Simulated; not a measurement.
# IrLiIn2, r2SCAN: a self-consistent calculation at fixed positions

Program: an electronic-structure code (development build), plane waves with its own PAW datasets. The cell is strained, with displaced atoms. It was generated, and needn't be a real material.

## Input

Lengths are in Å, energies in eV and positions fractional. Keys for the starting density, mixing and convergence are left out.

```yaml
crystal:
  lattice:
    - [-0.025956, 3.294072, 3.296862]
    - [3.317483, 0.000289, 3.270617]
    - [3.28004, 3.230384, 0.037732]
  atoms:
    - { symbol: Ir, position: [0.986317, 0.015217, 0.047455] }
    - { symbol: Li, position: [0.543953, 0.500273, 0.39359] }
    - { symbol: In, position: [0.236084, 0.240148, 0.293822] }
    - { symbol: In, position: [0.797615, 0.727849, 0.792386] }
kpoints:
  mp_grid: { grid: [5, 5, 5], shift: [0.5, 0.5, 0.5] }
magnetization:
  spin_polarized: false
scf:
  occupations: { method: fermi_dirac, width: 0.1193 }
  lower_state_search: "off"
hamiltonian:
  pseudopotentials: { kind: paw }
  xc: r2scan
basis:
  ecutwfc: 500
```

## Result

- Free energy: -23378.4512 eV per cell, -5844.6128 eV per atom (its zero depends on the PAW datasets)
- Energy extrapolated to zero smearing: -23378.4121 eV per cell
- Valence electrons: 46
- k-points at the start of the run: 63
- Spin: not polarised

Electrons near each atom are the smooth valence density's integral over a sphere (radii in Å: Ir 1.40, Li 1.40, In 1.40). The spheres may overlap, only waves up to 11 Å⁻¹ are summed, and the values aren't ionic charges.

| Atom | Electrons |
|---|---|
| Ir 1 | 16.01 |
| Li 2 | 3.07 |
| In 3 | 11.56 |
| In 4 | 11.60 |

Long-wave Fourier components of the smooth valence density, as its integral over the cell times exp(-iG·r), in electrons:

| h k l | d, Å | Re | Im |
|---|---|---|---|
| 1 0 0 | 3.831 | 13.6 | 1.30 |
| 1 1 1 | 3.791 | 7.06 | -3.80 |
| 0 1 0 | 3.790 | 9.31 | -1.25 |
| 0 0 1 | 3.733 | 9.82 | -4.88 |
| 0 1 1 | 3.311 | -4.52 | -0.19 |
| 1 1 0 | 3.264 | -3.33 | -0.58 |
| 1 0 1 | 3.261 | -2.44 | 4.36 |
| 1 -1 0 | 2.346 | 19.9 | -1.45 |
| 2 1 1 | 2.330 | 18.8 | -5.50 |
| 1 2 1 | 2.329 | 19.5 | -4.25 |
| 1 0 -1 | 2.320 | 18.8 | 3.29 |
| 1 1 2 | 2.301 | 16.2 | -8.54 |
| 0 1 -1 | 2.285 | 18.6 | 4.54 |
| 1 -1 -1 | 2.004 | 1.91 | 3.67 |

This state isn't known to be the ground state.
